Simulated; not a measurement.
# As2CaZn2, r2SCAN: a self-consistent calculation at fixed positions

Program: an electronic-structure code (development build), plane waves with its own PAW datasets. The cell is strained, with displaced atoms. It was generated, and needn't be a real material.

## Input

Lengths are in Å, energies in eV and positions fractional. Keys for the starting density, mixing and convergence are left out.

```yaml
crystal:
  lattice:
    - [4.283652, 0.032683, 0.002098]
    - [-2.113521, 3.654369, 0.019709]
    - [0.003533, 0.040371, 7.196578]
  atoms:
    - { symbol: As, position: [0.373637, 0.708622, 0.293389] }
    - { symbol: As, position: [0.572138, 0.316343, 0.748839] }
    - { symbol: Ca, position: [0.055801, 0.006367, 0.973089] }
    - { symbol: Zn, position: [0.380924, 0.703529, 0.655528] }
    - { symbol: Zn, position: [0.745774, 0.375967, 0.390098] }
kpoints:
  mp_grid: { grid: [5, 5, 3], shift: [0.0, 0.0, 0.0] }
magnetization:
  spin_polarized: false
scf:
  occupations: { method: tetrahedron }
  lower_state_search: "off"
hamiltonian:
  pseudopotentials: { kind: paw }
  xc: r2scan
basis:
  ecutwfc: 500
```

## Result

- Free energy: -18204.8330 eV per cell, -3640.9666 eV per atom (its zero depends on the PAW datasets)
- Valence electrons: 64
- k-points at the start of the run: 38
- Spin: not polarised

Electrons near each atom are the smooth valence density's integral over a sphere (radii in Å: As 1.40, Ca 1.40, Zn 1.40). The spheres may overlap, only waves up to 11 Å⁻¹ are summed, and the values aren't ionic charges.

| Atom | Electrons |
|---|---|
| As 1 | 14.18 |
| As 2 | 14.42 |
| Ca 3 | 8.46 |
| Zn 4 | 11.41 |
| Zn 5 | 11.23 |

Long-wave Fourier components of the smooth valence density, as the integral over the cell of the density times exp(-iG·r), in electrons:

| h k l | d, Å | Re | Im |
|---|---|---|---|
| 0 0 1 | 7.196 | -10.1 | 4.05 |
| 1 0 0 | 3.724 | -19.4 | -2.47 |
| 1 -1 0 | 3.675 | -10.5 | -2.13 |
| 0 1 0 | 3.670 | -10.4 | 2.63 |
| 0 0 2 | 3.598 | -16.7 | 8.40 |
| 1 0 1 | 3.316 | 10.3 | -10.2 |
| 1 0 -1 | 3.299 | 12.5 | 3.24 |
| 0 1 1 | 3.284 | 21.8 | -1.70 |
| 1 -1 -1 | 3.280 | 4.59 | -10.2 |
| 1 -1 1 | 3.267 | 23.1 | 2.74 |
| 0 1 -1 | 3.255 | 3.98 | -4.09 |
| 1 0 2 | 2.596 | 11.5 | 6.84 |
| 0 1 2 | 2.584 | 17.7 | -5.98 |
| 1 0 -2 | 2.579 | 28.4 | 0.04 |

This state isn't known to be the ground state.
